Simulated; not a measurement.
# F4Cd2, a composed functional: a self-consistent calculation at fixed positions

Program: an electronic-structure code (development build), plane waves with its own PAW datasets. The cell is a crystal's, with a point defect. It was generated, and needn't be a real material.

## Input

Lengths are in Å, energies in eV and positions fractional. Keys for the starting density, mixing and convergence are left out.

```yaml
crystal:
  lattice:
    - [-2.735423, 5.463062, 2.69083]
    - [2.680753, -0.024007, 2.684173]
    - [2.703995, 2.739441, -0.047249]
  atoms:
    - { symbol: F, position: [0.008865, 0.004615, 0.994782] }
    - { symbol: Cd, position: [0.509386, 0.537169, 0.963405] }
    - { symbol: F, position: [0.12204, 0.361504, 0.26345] }
    - { symbol: F, position: [0.612023, 0.882527, 0.208317] }
    - { symbol: Cd, position: [0.367931, 0.10237, 0.761897] }
    - { symbol: F, position: [0.878731, 0.592468, 0.762358] }
kpoints:
  mp_grid: { grid: [3, 6, 6], shift: [0.5, 0.0, 0.0] }
magnetization:
  spin_polarized: false
scf:
  occupations: { method: fermi_dirac }
  lower_state_search: "off"
hamiltonian:
  pseudopotentials: { kind: paw }
  xc: { exchange: b88, correlation: pbe }
basis:
  ecutwfc: 420
```

## Result

- Free energy: -19776.4440 eV per cell, -3296.0740 eV per atom (its zero depends on the PAW datasets)
- Energy extrapolated to zero smearing: -19776.3376 eV per cell
- Valence electrons: 68
- k-points at the start of the run: 56
- Spin: not polarised

Electrons near each atom are the smooth valence density's integral over a sphere (radii in Å: F 0.96, Cd 1.40). The spheres may overlap, only waves up to 11 Å⁻¹ are summed, and the values aren't ionic charges.

| Atom | Electrons |
|---|---|
| F 1 | 6.46 |
| Cd 2 | 19.14 |
| F 3 | 6.52 |
| F 4 | 6.65 |
| Cd 5 | 19.03 |
| F 6 | 6.48 |

Long-wave Fourier components of the smooth valence density, as its integral over the cell times exp(-iG·r), in electrons:

| h k l | d, Å | Re | Im |
|---|---|---|---|
| 1 0 0 | 6.287 | -18.6 | -8.18 |
| 1 0 1 | 3.317 | -4.10 | -7.20 |
| 0 1 0 | 3.268 | -1.04 | -2.78 |
| 0 1 1 | 3.245 | -1.93 | 7.18 |
| 0 0 1 | 3.174 | 21.6 | 11.8 |
| 2 0 0 | 3.144 | 19.5 | 6.20 |
| 1 -1 0 | 3.138 | 16.2 | -5.81 |
| 1 1 1 | 3.101 | 19.5 | -9.38 |
| 2 0 1 | 2.741 | -9.96 | -0.26 |
| 1 1 0 | 2.709 | -10.5 | -7.86 |
| 1 -1 -1 | 2.706 | -10.2 | 0.77 |
| 1 0 -1 | 2.514 | -13.1 | 7.92 |
| 2 -1 0 | 2.499 | -11.1 | 1.87 |
| 2 1 1 | 2.473 | -11.1 | 3.64 |

This state isn't known to be the ground state.
